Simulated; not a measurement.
# Tl4Ca2H8, a composed functional: a self-consistent calculation at fixed positions

Program: an electronic-structure code (development build), plane waves with its own PAW datasets. The cell is a known structure type with other elements put in, at an estimated volume. It was generated, and needn't be a real material.

## Input

Lengths are in Å, energies in eV and positions fractional. Keys for the starting density, mixing and convergence are left out.

```yaml
crystal:
  lattice:
    - [3.272117, 0.0, 0.0]
    - [1.636058, -5.422533, 0.0]
    - [0.0, 0.0, -10.310783]
  atoms:
    - { symbol: Tl, position: [0.3652, 0.2696, 0.9275] }
    - { symbol: Tl, position: [0.6348, 0.7304, 0.4275] }
    - { symbol: Tl, position: [0.6348, 0.7304, 0.0725] }
    - { symbol: Tl, position: [0.3652, 0.2696, 0.5725] }
    - { symbol: Ca, position: [0.1076, 0.7848, 0.75] }
    - { symbol: Ca, position: [0.8924, 0.2152, 0.25] }
    - { symbol: H, position: [0.287, 0.426, 0.372] }
    - { symbol: H, position: [0.713, 0.574, 0.872] }
    - { symbol: H, position: [0.713, 0.574, 0.628] }
    - { symbol: H, position: [0.287, 0.426, 0.128] }
    - { symbol: H, position: [0.0, 0.0, 0.0] }
    - { symbol: H, position: [0.0, 0.0, 0.5] }
    - { symbol: H, position: [0.461, 0.078, 0.75] }
    - { symbol: H, position: [0.539, 0.922, 0.25] }
kpoints:
  mp_grid: { grid: [6, 4, 2], shift: [0.0, 0.5, 0.5] }
magnetization:
  spin_polarized: false
scf:
  occupations: { method: fermi_dirac }
  lower_state_search: "off"
hamiltonian:
  pseudopotentials: { kind: paw }
  xc: { exchange: { rpw86: 0.17, rpbe: 0.83 }, correlation: vwn5 }
basis:
  ecutwfc: 420
```

## Result

- Free energy: -50086.9414 eV per cell, -3577.6387 eV per atom (its zero depends on the PAW datasets)
- Energy extrapolated to zero smearing: -50086.8922 eV per cell
- Valence electrons: 80
- k-points at the start of the run: 12
- Spin: not polarised

Electrons near each atom are the smooth valence density's integral over a sphere (radii in Å: Tl 1.40, Ca 1.40, H 0.66). The spheres may overlap, only waves up to 11 Å⁻¹ are summed, and the values aren't ionic charges.

| Atom | Electrons |
|---|---|
| Tl 1 | 11.41 |
| Tl 2 | 11.41 |
| Tl 3 | 11.41 |
| Tl 4 | 11.41 |
| Ca 5 | 8.51 |
| Ca 6 | 8.51 |
| H 7 | 0.68 |
| H 8 | 0.68 |
| H 9 | 0.68 |
| H 10 | 0.68 |
| H 11 | 0.65 |
| H 12 | 0.65 |
| H 13 | 0.72 |
| H 14 | 0.72 |

Long-wave Fourier components of the smooth valence density, as its integral over the cell times exp(-iG·r), in electrons:

| h k l | d, Å | Re | Im |
|---|---|---|---|
| 0 1 0 | 5.423 | -1.65 | 0.00 |
| 0 0 2 | 5.155 | 9.20 | 0.00 |
| 0 1 1 | 4.799 | 2.07 | 0.00 |
| 0 1 -1 | 4.799 | -2.07 | 0.00 |
| 0 1 2 | 3.736 | -5.12 | 0.00 |
| 0 1 -2 | 3.736 | -5.12 | 0.00 |
| 1 0 0 | 3.133 | -11.2 | 0.00 |
| 1 1 0 | 3.133 | -11.2 | 0.00 |
| 1 0 1 | 2.997 | 14.3 | 0.00 |
| 1 0 -1 | 2.997 | -14.3 | 0.00 |
| 1 1 1 | 2.997 | -14.3 | 0.00 |
| 1 1 -1 | 2.997 | 14.3 | 0.00 |
| 0 1 3 | 2.903 | 35.4 | 0.00 |
| 0 1 -3 | 2.903 | -35.4 | 0.00 |

This state isn't known to be the ground state.
